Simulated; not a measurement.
# Ru5Er, HSE06: a self-consistent calculation at fixed positions

Program: an electronic-structure code (development build), plane waves with its own PAW datasets. The cell is a known structure type with other elements put in, at an estimated volume. It was generated, and needn't be a real material.

## Input

Lengths are in Å, energies in eV and positions fractional. Keys for the starting density, mixing and convergence are left out.

```yaml
crystal:
  lattice:
    - [5.09707993, 0.0, 0.0]
    - [-2.54853996, 4.41420639, 0.0]
    - [0.0, 0.0, 4.16641906]
  atoms:
    - { symbol: Ru, position: [0.5, 0.0, 0.5], spin: 2.0 }
    - { symbol: Ru, position: [0.5, 0.5, 0.5], spin: -2.0 }
    - { symbol: Ru, position: [0.0, 0.5, 0.5], spin: 2.0 }
    - { symbol: Er, position: [0.0, 0.0, 0.0], spin: -3.0 }
    - { symbol: Ru, position: [0.3333, 0.6667, 0.0], spin: 2.0 }
    - { symbol: Ru, position: [0.6666, 0.3333, 0.0], spin: -2.0 }
kpoints:
  mp_grid: { grid: [4, 4, 4], shift: [0, 0, 0] }
magnetization:
  spin_polarized: true
scf:
  occupations: { method: fermi_dirac }
hamiltonian:
  pseudopotentials: { kind: paw }
  xc: hse06
basis:
  ecutwfc: 420
```

## Result

- Free energy: -41488.1633 eV per cell, -6914.6939 eV per atom (its zero depends on the PAW datasets)
- Energy extrapolated to zero smearing: -41488.1043 eV per cell
- Valence electrons: 102
- k-points at the start of the run: 30
- Spin: collinear
- Total spin moment of the cell: about 1.8 μB

Electrons near each atom are the smooth valence density's integral over a sphere (radii in Å: Ru 1.40, Er 1.40). The spheres may overlap, only waves up to 11 Å⁻¹ are summed, and the values aren't ionic charges. The spin moments are the program's own, from other spheres that don't overlap.

| Atom | Electrons | Spin moment, μB |
|---|---|---|
| Ru 1 | 15.60 | 0.76 |
| Ru 2 | 15.60 | 0.76 |
| Ru 3 | 15.60 | 0.76 |
| Er 4 | 19.87 | -3.09 |
| Ru 5 | 15.52 | 1.28 |
| Ru 6 | 15.52 | 1.28 |

Long-wave Fourier components of the smooth valence density, as its integral over the cell times exp(-iG·r), in electrons:

| h k l | d, Å | Re | Im |
|---|---|---|---|
| 0 1 0 | 4.414 | -7.44 | 0.00 |
| 1 0 0 | 4.414 | -7.44 | 0.00 |
| 1 -1 0 | 4.414 | -7.44 | 0.00 |
| 0 0 1 | 4.166 | 5.03 | 0.00 |
| 0 1 1 | 3.030 | 14.4 | 0.00 |
| 0 1 -1 | 3.030 | 14.4 | 0.00 |
| 1 0 1 | 3.030 | 14.4 | 0.00 |
| 1 0 -1 | 3.030 | 14.4 | 0.00 |
| 1 -1 1 | 3.030 | 14.4 | 0.00 |
| 1 -1 -1 | 3.030 | 14.4 | 0.00 |
| 1 1 0 | 2.549 | 20.7 | 0.01 |
| 1 -2 0 | 2.549 | 20.7 | 0.01 |
| 2 -1 0 | 2.549 | 20.7 | 0.01 |
| 0 2 0 | 2.207 | 24.6 | 0.00 |

This state isn't known to be the ground state. A hybrid can settle in a wrong state on a partly filled d or f shell, so these values are doubtful.
